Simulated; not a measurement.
# Ge4Zr2, a composed functional: a self-consistent calculation at fixed positions

Program: an electronic-structure code (development build), plane waves with its own PAW datasets. The cell matches entry 2310672 of the Crystallography Open Database, at 1.014 times its volume per atom.

## Input

Lengths are in Å, energies in eV and positions fractional. Keys for the starting density, mixing and convergence are left out.

```yaml
crystal:
  lattice:
    - [3.80716, 0.0, 0.0]
    - [1.90358, -7.522792, 0.0]
    - [0.0, 0.0, -3.778325]
  atoms:
    - { symbol: Ge, position: [0.75, 0.5, 0.75] }
    - { symbol: Ge, position: [0.25, 0.5, 0.25] }
    - { symbol: Zr, position: [0.106, 0.788, 0.75] }
    - { symbol: Zr, position: [0.894, 0.212, 0.25] }
    - { symbol: Ge, position: [0.441, 0.118, 0.75] }
    - { symbol: Ge, position: [0.559, 0.882, 0.25] }
kpoints:
  mp_grid: { grid: [3, 2, 3], shift: [0, 0, 0] }
magnetization:
  spin_polarized: false
scf:
  occupations: { method: fermi_dirac }
hamiltonian:
  pseudopotentials: { kind: paw }
  xc:
    exchange: pbe
    correlation: pbe
    exx: { coeff: 0.441, omega: 0.241 }
basis:
  ecutwfc: 420
```

## Result

The hybrid ran on the mesh above. Its free energy and density were then corrected to a 5×3×5 mesh, by adding the change that a PBE run showed between the two meshes.

- Free energy: -25566.0847 eV per cell, -4261.0141 eV per atom (its zero depends on the PAW datasets)
- Valence electrons: 80
- k-points at the start of the run: 8
- Spin: not polarised

Electrons near each atom are the smooth valence density's integral over a sphere (radii in Å: Ge 1.40, Zr 1.40). The spheres may overlap, only waves up to 11 Å⁻¹ are summed, and the values aren't ionic charges.

| Atom | Electrons |
|---|---|
| Ge 1 | 13.07 |
| Ge 2 | 13.07 |
| Zr 3 | 10.04 |
| Zr 4 | 10.04 |
| Ge 5 | 13.19 |
| Ge 6 | 13.19 |

Long-wave Fourier components of the smooth valence density, as its integral over the cell times exp(-iG·r), in electrons:

| h k l | d, Å | Re | Im |
|---|---|---|---|
| 0 1 0 | 7.523 | -1.90 | 0.00 |
| 0 2 0 | 3.761 | 10.3 | 0.00 |
| 1 0 0 | 3.691 | -8.60 | 0.00 |
| 1 1 0 | 3.691 | -8.60 | 0.00 |
| 0 1 1 | 3.376 | 1.00 | 0.00 |
| 0 1 -1 | 3.376 | -1.00 | 0.00 |
| 1 2 0 | 3.032 | -13.6 | 0.00 |
| 1 -1 0 | 3.032 | -13.5 | 0.00 |
| 0 2 1 | 2.666 | 13.4 | 0.00 |
| 0 2 -1 | 2.666 | -13.4 | 0.00 |
| 1 0 1 | 2.640 | -5.33 | 0.00 |
| 1 0 -1 | 2.640 | 5.33 | 0.00 |
| 1 1 1 | 2.640 | 5.33 | 0.00 |
| 1 1 -1 | 2.640 | -5.33 | 0.00 |

This state isn't known to be the ground state.
